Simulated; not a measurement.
# K2Sr2Pb2, a composed functional: a self-consistent calculation at fixed positions

Program: an electronic-structure code (development build), plane waves with its own PAW datasets. The cell is a known structure type with other elements put in, then strained and with its atoms displaced. It was generated, and needn't be a real material.

## Input

Lengths are in Å, energies in eV and positions fractional. Keys for the starting density, mixing and convergence are left out.

```yaml
crystal:
  lattice:
    - [5.167281, 0.038762, -0.031031]
    - [-2.550072, 4.5235, -0.071398]
    - [-0.046568, -0.15061, 7.907734]
  atoms:
    - { symbol: K, position: [0.383374, 0.700805, 0.26992] }
    - { symbol: K, position: [0.653049, 0.328128, 0.761086] }
    - { symbol: Sr, position: [0.991493, 0.990284, 0.975072] }
    - { symbol: Sr, position: [0.004336, 0.999486, 0.488092] }
    - { symbol: Pb, position: [0.2964, 0.589022, 0.751674] }
    - { symbol: Pb, position: [0.691323, 0.344558, 0.257863] }
kpoints:
  mp_grid: { grid: [2, 2, 1], shift: [0, 0, 0] }
magnetization:
  spin_polarized: false
scf:
  occupations: { method: fermi_dirac }
hamiltonian:
  pseudopotentials: { kind: paw }
  xc:
    exchange: pbe
    correlation: pbe
    exx: [{ coeff: 0.309, omega: 0.42 }, { coeff: 0.067 }]
basis:
  ecutwfc: 420
```

## Result

The hybrid ran on the mesh above. Its free energy and density were then corrected to a 4×4×3 mesh, by adding the change that a PBE run showed between the two meshes.

- Free energy: -33991.3181 eV per cell, -5665.2197 eV per atom (its zero depends on the PAW datasets)
- Valence electrons: 66
- k-points at the start of the run: 4
- Spin: not polarised

Electrons near each atom are the smooth valence density's integral over a sphere (radii in Å: K 1.40, Sr 1.40, Pb 1.40). The spheres may overlap, only waves up to 11 Å⁻¹ are summed, and the values aren't ionic charges.

| Atom | Electrons |
|---|---|
| K 1 | 8.02 |
| K 2 | 8.04 |
| Sr 3 | 8.03 |
| Sr 4 | 8.04 |
| Pb 5 | 12.22 |
| Pb 6 | 12.19 |

Long-wave Fourier components of the smooth valence density, as its integral over the cell times exp(-iG·r), in electrons:

| h k l | d, Å | Re | Im |
|---|---|---|---|
| 0 0 1 | 7.903 | -1.03 | 0.74 |
| 0 1 0 | 4.540 | -6.61 | -2.26 |
| 1 0 0 | 4.519 | -2.20 | 0.88 |
| 1 -1 0 | 4.463 | -1.19 | 1.42 |
| 0 1 -1 | 4.003 | 2.01 | 3.02 |
| 1 0 -1 | 3.973 | -8.65 | -1.41 |
| 0 0 2 | 3.951 | -19.6 | 6.25 |
| 1 -1 1 | 3.901 | -5.82 | 2.68 |
| 1 0 1 | 3.875 | 9.25 | 2.95 |
| 0 1 1 | 3.874 | -1.62 | -3.56 |
| 1 -1 -1 | 3.871 | 6.36 | -3.54 |
| 0 1 -2 | 3.038 | 23.5 | 1.42 |
| 1 0 -2 | 3.018 | 20.6 | -0.93 |
| 1 -1 2 | 2.971 | 19.1 | -0.51 |

This state isn't known to be the ground state.
